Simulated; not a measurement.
# NiZnCdO2, HSE06: a self-consistent calculation at fixed positions

Program: an electronic-structure code (development build), plane waves with its own PAW datasets. The cell is a crystal's, with a point defect. It was generated, and needn't be a real material.

## Input

Lengths are in Å, energies in eV and positions fractional. Keys for the starting density, mixing and convergence are left out.

```yaml
crystal:
  lattice:
    - [3.050321, -0.01069, -0.031674]
    - [-1.534418, 2.497671, 0.048559]
    - [-1.615156, 0.939796, 7.923945]
  atoms:
    - { symbol: Ni, position: [0.971301, 0.987316, 0.000393], spin: 2.0 }
    - { symbol: Zn, position: [0.233989, 0.78606, 0.647573] }
    - { symbol: Cd, position: [0.789194, 0.211625, 0.358565] }
    - { symbol: O, position: [0.372193, 0.612556, 0.124113] }
    - { symbol: O, position: [0.603494, 0.351079, 0.868671] }
kpoints:
  mp_grid: { grid: [7, 7, 3], shift: [0, 0, 0] }
magnetization:
  spin_polarized: true
scf:
  occupations: { method: fermi_dirac }
hamiltonian:
  pseudopotentials: { kind: paw }
  xc: hse06
basis:
  ecutwfc: 420
```

## Result

- Free energy: -18547.4977 eV per cell, -3709.4995 eV per atom (its zero depends on the PAW datasets)
- Energy extrapolated to zero smearing: -18547.4857 eV per cell
- Valence electrons: 62
- k-points at the start of the run: 74
- Spin: collinear
- Total spin moment of the cell: about 1.9 μB

Electrons near each atom are the smooth valence density's integral over a sphere (radii in Å: Ni 1.38, Zn 1.40, Cd 1.40, O 0.95). The spheres may overlap, only waves up to 11 Å⁻¹ are summed, and the values aren't ionic charges. The spin moments are the program's own, from other spheres that don't overlap.

| Atom | Electrons | Spin moment, μB |
|---|---|---|
| Ni 1 | 18.18 | 1.59 |
| Zn 2 | 10.99 | 0.02 |
| Cd 3 | 18.76 | 0.01 |
| O 4 | 5.71 | 0.09 |
| O 5 | 5.67 | 0.08 |

Long-wave Fourier components of the smooth valence density, as its integral over the cell times exp(-iG·r), in electrons:

| h k l | d, Å | Re | Im |
|---|---|---|---|
| 0 0 1 | 7.894 | 6.67 | -5.36 |
| 0 0 2 | 3.947 | 8.90 | 6.03 |
| 0 0 3 | 2.631 | 24.5 | -3.36 |
| 1 -1 -1 | 2.603 | 11.6 | -2.86 |
| 1 0 0 | 2.577 | 10.0 | 5.73 |
| 1 0 -1 | 2.536 | -5.42 | 1.16 |
| 1 -1 0 | 2.531 | -5.17 | 4.32 |
| 0 1 0 | 2.471 | 11.4 | -3.54 |
| 0 1 1 | 2.451 | -4.73 | 2.87 |
| 1 -1 -2 | 2.416 | 15.8 | 4.56 |
| 1 0 1 | 2.372 | 16.3 | -2.60 |
| 1 0 -2 | 2.279 | 32.5 | 0.23 |
| 0 1 -1 | 2.275 | 15.5 | 3.40 |
| 1 -1 1 | 2.255 | 32.2 | 1.22 |

This state isn't known to be the ground state.
